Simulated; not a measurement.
# Os2S4, a composed functional: a self-consistent calculation at fixed positions

Program: an electronic-structure code (development build), plane waves with its own PAW datasets. The cell is a known structure type with other elements put in, at an estimated volume. It was generated, and needn't be a real material.

## Input

Lengths are in Å, energies in eV and positions fractional. Keys for the starting density, mixing and convergence are left out.

```yaml
crystal:
  lattice:
    - [5.477214, 0.0, 0.0]
    - [0.0, 5.477214, 0.0]
    - [0.0, 0.0, 3.573829]
  atoms:
    - { symbol: Os, position: [0.0, 0.0, 0.0], spin: 2.0 }
    - { symbol: Os, position: [0.5, 0.5, 0.5], spin: 2.0 }
    - { symbol: S, position: [0.305, 0.305, 0.0], spin: 0.0 }
    - { symbol: S, position: [0.195, 0.805, 0.5], spin: 0.0 }
    - { symbol: S, position: [0.695, 0.695, 0.0], spin: 0.0 }
    - { symbol: S, position: [0.805, 0.195, 0.5], spin: 0.0 }
kpoints:
  mp_grid: { grid: [2, 2, 3], shift: [0, 0, 0] }
magnetization:
  spin_polarized: true
scf:
  occupations: { method: cold, width: 0.057 }
hamiltonian:
  pseudopotentials: { kind: paw }
  xc:
    exchange: pbe
    correlation: pbe
    exx: { coeff: 0.301, omega: 0.129 }
basis:
  ecutwfc: 420
```

## Result

The hybrid ran on the mesh above. Its free energy and density were then corrected to a 4×4×5 mesh, by adding the change that a PBE run showed between the two meshes.

- Free energy: -26384.0213 eV per cell, -4397.3369 eV per atom (its zero depends on the PAW datasets)
- Valence electrons: 56
- Spin: collinear
- Total spin moment of the cell: about -0.1 μB

Electrons near each atom are the smooth valence density's integral over a sphere (radii in Å: Os 1.40, S 1.32). The spheres may overlap, only waves up to 11 Å⁻¹ are summed, and the values aren't ionic charges. The spin moments are the program's own, from other spheres that don't overlap.

| Atom | Electrons | Spin moment, μB |
|---|---|---|
| Os 1 | 15.11 | 0.13 |
| Os 2 | 15.10 | -0.08 |
| S 3 | 5.57 | 0.04 |
| S 4 | 5.56 | -0.01 |
| S 5 | 5.57 | 0.04 |
| S 6 | 5.56 | -0.01 |

Long-wave Fourier components of the smooth valence density, as the integral over the cell of the density times exp(-iG·r), in electrons:

| h k l | d, Å | Re | Im |
|---|---|---|---|
| 1 1 0 | 3.873 | 23.9 | 0.00 |
| 1 -1 0 | 3.873 | 23.9 | 0.00 |
| 0 0 1 | 3.574 | 0.03 | 0.00 |
| 0 1 1 | 2.993 | 14.5 | 0.00 |
| 0 1 -1 | 2.993 | 14.5 | 0.00 |
| 1 0 1 | 2.993 | 14.5 | 0.00 |
| 1 0 -1 | 2.993 | 14.5 | 0.00 |
| 0 2 0 | 2.739 | 9.77 | 0.00 |
| 2 0 0 | 2.739 | 9.77 | 0.00 |
| 1 1 1 | 2.627 | -6.89 | 0.00 |
| 1 1 -1 | 2.627 | -6.89 | 0.00 |
| 1 -1 1 | 2.627 | 6.90 | 0.00 |
| 1 -1 -1 | 2.627 | 6.90 | 0.00 |
| 1 2 0 | 2.450 | 4.09 | 0.00 |

This state isn't known to be the ground state. The atoms' spin moments are those before the correction to the finer mesh.
